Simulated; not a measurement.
# Ta2S, HSE06: a self-consistent calculation at fixed positions

Program: an electronic-structure code (development build), plane waves with its own PAW datasets. The cell is a known structure type with other elements put in, at an estimated volume. It was generated, and needn't be a real material.

## Input

Lengths are in Å, energies in eV and positions fractional. Keys for the starting density, mixing and convergence are left out.

```yaml
crystal:
  lattice:
    - [0.0, 3.450485, 3.450485]
    - [3.450485, 0.0, 3.450485]
    - [3.450485, 3.450485, 0.0]
  atoms:
    - { symbol: Ta, position: [0.25, 0.25, 0.25] }
    - { symbol: Ta, position: [0.75, 0.75, 0.75] }
    - { symbol: S, position: [0.0, 0.0, 0.0] }
kpoints:
  mp_grid: { grid: [3, 3, 3], shift: [0, 0, 0] }
magnetization:
  spin_polarized: false
scf:
  occupations: { method: fermi_dirac }
hamiltonian:
  pseudopotentials: { kind: paw }
  xc: hse06
basis:
  ecutwfc: 420
```

## Result

The hybrid ran on the mesh above. Its free energy and density were then corrected to a 5×5×5 mesh, by adding the change that a PBE run showed between the two meshes.

- Free energy: -20762.7438 eV per cell, -6920.9146 eV per atom (its zero depends on the PAW datasets)
- Valence electrons: 32
- k-points at the start of the run: 4
- Spin: not polarised

Electrons near each atom are the smooth valence density's integral over a sphere (radii in Å: Ta 1.40, S 1.32). The spheres may overlap, only waves up to 11 Å⁻¹ are summed, and the values aren't ionic charges.

| Atom | Electrons |
|---|---|
| Ta 1 | 10.57 |
| Ta 2 | 10.57 |
| S 3 | 5.15 |

Long-wave Fourier components of the smooth valence density, as its integral over the cell times exp(-iG·r), in electrons:

| h k l | d, Å | Re | Im |
|---|---|---|---|
| 1 1 1 | 3.984 | 3.64 | 0.00 |
| 0 0 1 | 3.984 | 3.64 | 0.00 |
| 0 1 0 | 3.984 | 3.64 | 0.00 |
| 1 0 0 | 3.984 | 3.64 | 0.00 |
| 0 1 1 | 3.450 | -11.6 | 0.00 |
| 1 0 1 | 3.450 | -11.6 | 0.00 |
| 1 1 0 | 3.450 | -11.6 | 0.00 |
| 0 1 -1 | 2.440 | 11.3 | 0.00 |
| 1 0 -1 | 2.440 | 11.3 | 0.00 |
| 1 1 2 | 2.440 | 11.3 | 0.00 |
| 1 2 1 | 2.440 | 11.3 | 0.00 |
| 1 -1 0 | 2.440 | 11.3 | 0.00 |
| 2 1 1 | 2.440 | 11.3 | 0.00 |
| 0 1 2 | 2.081 | 0.84 | 0.00 |

This state isn't known to be the ground state.
